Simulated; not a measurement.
# Ba2Te6, PBE: a self-consistent calculation at fixed positions

Program: an electronic-structure code (development build), plane waves with its own PAW datasets. The cell is a known structure type with other elements put in, then strained and with its atoms displaced. It was generated, and needn't be a real material.

## Input

Lengths are in Å, energies in eV and positions fractional. Keys for the starting density, mixing and convergence are left out.

```yaml
crystal:
  lattice:
    - [7.601405, -0.096114, 0.027063]
    - [-0.096114, 7.670347, -0.030174]
    - [0.01579, -0.017605, 4.368469]
  atoms:
    - { symbol: Ba, position: [0.995097, 0.010407, 0.006651] }
    - { symbol: Ba, position: [0.472396, 0.52369, 0.99675] }
    - { symbol: Te, position: [0.182665, 0.703999, 0.514481] }
    - { symbol: Te, position: [0.696182, 0.798355, 0.485008] }
    - { symbol: Te, position: [0.77927, 0.308819, 0.427971] }
    - { symbol: Te, position: [0.302676, 0.203849, 0.488324] }
    - { symbol: Te, position: [0.985571, 0.504318, 0.14738] }
    - { symbol: Te, position: [0.503899, 0.018993, 0.805172] }
kpoints:
  mp_grid: { grid: [3, 3, 4], shift: [0.0, 0.0, 0.5] }
magnetization:
  spin_polarized: false
scf:
  occupations: { method: cold, width: 0.2199 }
  lower_state_search: "off"
hamiltonian:
  pseudopotentials: { kind: paw }
  xc: pbe
basis:
  ecutwfc: 420
```

## Result

- Free energy: -53784.1895 eV per cell, -6723.0237 eV per atom (its zero depends on the PAW datasets)
- Energy extrapolated to zero smearing: -53784.1895 eV per cell
- Valence electrons: 116
- k-points at the start of the run: 18
- Spin: not polarised

Electrons near each atom are the smooth valence density's integral over a sphere (radii in Å: Ba 1.40, Te 1.40). The spheres may overlap, only waves up to 11 Å⁻¹ are summed, and the values aren't ionic charges.

| Atom | Electrons |
|---|---|
| Ba 1 | 7.38 |
| Ba 2 | 7.39 |
| Te 3 | 14.22 |
| Te 4 | 14.21 |
| Te 5 | 14.30 |
| Te 6 | 14.26 |
| Te 7 | 14.27 |
| Te 8 | 14.22 |

Long-wave Fourier components of the smooth valence density, as its integral over the cell times exp(-iG·r), in electrons:

| h k l | d, Å | Re | Im |
|---|---|---|---|
| 0 1 0 | 7.668 | -0.92 | -0.31 |
| 1 0 0 | 7.599 | -0.86 | 1.51 |
| 1 -1 0 | 5.467 | -17.8 | -3.97 |
| 1 1 0 | 5.331 | -17.7 | 2.76 |
| 0 0 1 | 4.368 | -24.5 | -4.68 |
| 0 2 0 | 3.834 | -4.91 | -3.62 |
| 0 1 -1 | 3.808 | 1.28 | -21.0 |
| 2 0 0 | 3.800 | -4.09 | -1.06 |
| 1 0 1 | 3.799 | 10.4 | -19.1 |
| 0 1 1 | 3.783 | -6.47 | 18.7 |
| 1 0 -1 | 3.776 | -2.69 | 19.7 |
| 1 -2 0 | 3.458 | 24.6 | -0.26 |
| 2 -1 0 | 3.439 | -22.1 | -4.75 |
| 1 -1 1 | 3.430 | 0.43 | 4.22 |

This state isn't known to be the ground state.
